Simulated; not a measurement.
# O3AsAu2Rb2Na4, PBE: a self-consistent calculation at fixed positions

Program: an electronic-structure code (development build), plane waves with its own PAW datasets. The cell is a crystal's, with a point defect. It was generated, and needn't be a real material.

## Input

Lengths are in Å, energies in eV and positions fractional. Keys for the starting density, mixing and convergence are left out.

```yaml
crystal:
  lattice:
    - [10.258842, -0.072217, -0.199525]
    - [-0.040666, 5.808136, -0.07704]
    - [-0.082128, -0.056315, 4.107967]
  atoms:
    - { symbol: O, position: [0.676955, 0.271235, 0.488623] }
    - { symbol: As, position: [0.355316, 0.756136, 0.454329] }
    - { symbol: O, position: [0.165806, 0.251439, 0.01643] }
    - { symbol: O, position: [0.854356, 0.787701, 0.029173] }
    - { symbol: Au, position: [0.5084, 0.496849, 0.539878] }
    - { symbol: Au, position: [0.997431, 0.9279, 0.0173] }
    - { symbol: Rb, position: [0.516243, 0.981075, 0.010387] }
    - { symbol: Rb, position: [0.012696, 0.48818, 0.525016] }
    - { symbol: Na, position: [0.733689, 0.422166, 0.966402] }
    - { symbol: Na, position: [0.269576, 0.597629, 0.00746] }
    - { symbol: Na, position: [0.237508, 0.058428, 0.411128] }
    - { symbol: Na, position: [0.78325, 0.918748, 0.5415] }
kpoints:
  mp_grid: { grid: [2, 3, 5], shift: [0.5, 0.0, 0.0] }
magnetization:
  spin_polarized: false
scf:
  occupations: { method: fermi_dirac }
  lower_state_search: "off"
hamiltonian:
  pseudopotentials: { kind: paw }
  xc: pbe
basis:
  ecutwfc: 420
```

## Result

- Free energy: -45333.7798 eV per cell, -3777.8150 eV per atom (its zero depends on the PAW datasets)
- Energy extrapolated to zero smearing: -45333.7012 eV per cell
- Valence electrons: 125
- k-points at the start of the run: 15
- Spin: not polarised

Electrons near each atom are the smooth valence density's integral over a sphere (radii in Å: O 0.95, As 1.40, Au 1.40, Rb 1.40, Na 1.40). The spheres may overlap, only waves up to 11 Å⁻¹ are summed, and the values aren't ionic charges.

| Atom | Electrons |
|---|---|
| O 1 | 5.54 |
| As 2 | 14.63 |
| O 3 | 5.48 |
| O 4 | 5.91 |
| Au 5 | 18.01 |
| Au 6 | 18.53 |
| Rb 7 | 7.56 |
| Rb 8 | 7.49 |
| Na 9 | 8.41 |
| Na 10 | 8.76 |
| Na 11 | 8.79 |
| Na 12 | 8.41 |

Long-wave Fourier components of the smooth valence density, as its integral over the cell times exp(-iG·r), in electrons:

| h k l | d, Å | Re | Im |
|---|---|---|---|
| 1 0 0 | 10.252 | -4.36 | -5.35 |
| 0 1 0 | 5.806 | 0.18 | 16.5 |
| 2 0 0 | 5.126 | 3.65 | 7.22 |
| 1 -1 0 | 5.085 | 13.9 | -1.84 |
| 1 1 0 | 5.020 | 28.7 | 0.77 |
| 0 0 1 | 4.104 | -4.80 | -3.53 |
| 2 -1 0 | 3.871 | 26.8 | -1.17 |
| 1 0 -1 | 3.864 | 37.6 | 5.81 |
| 2 1 0 | 3.815 | -30.3 | 11.4 |
| 1 0 1 | 3.759 | 18.2 | 0.83 |
| 3 0 0 | 3.417 | 4.57 | 0.26 |
| 0 1 -1 | 3.396 | 9.11 | 9.18 |
| 0 1 1 | 3.309 | 13.6 | -8.11 |
| 2 0 -1 | 3.268 | -1.74 | -10.4 |

This state isn't known to be the ground state.
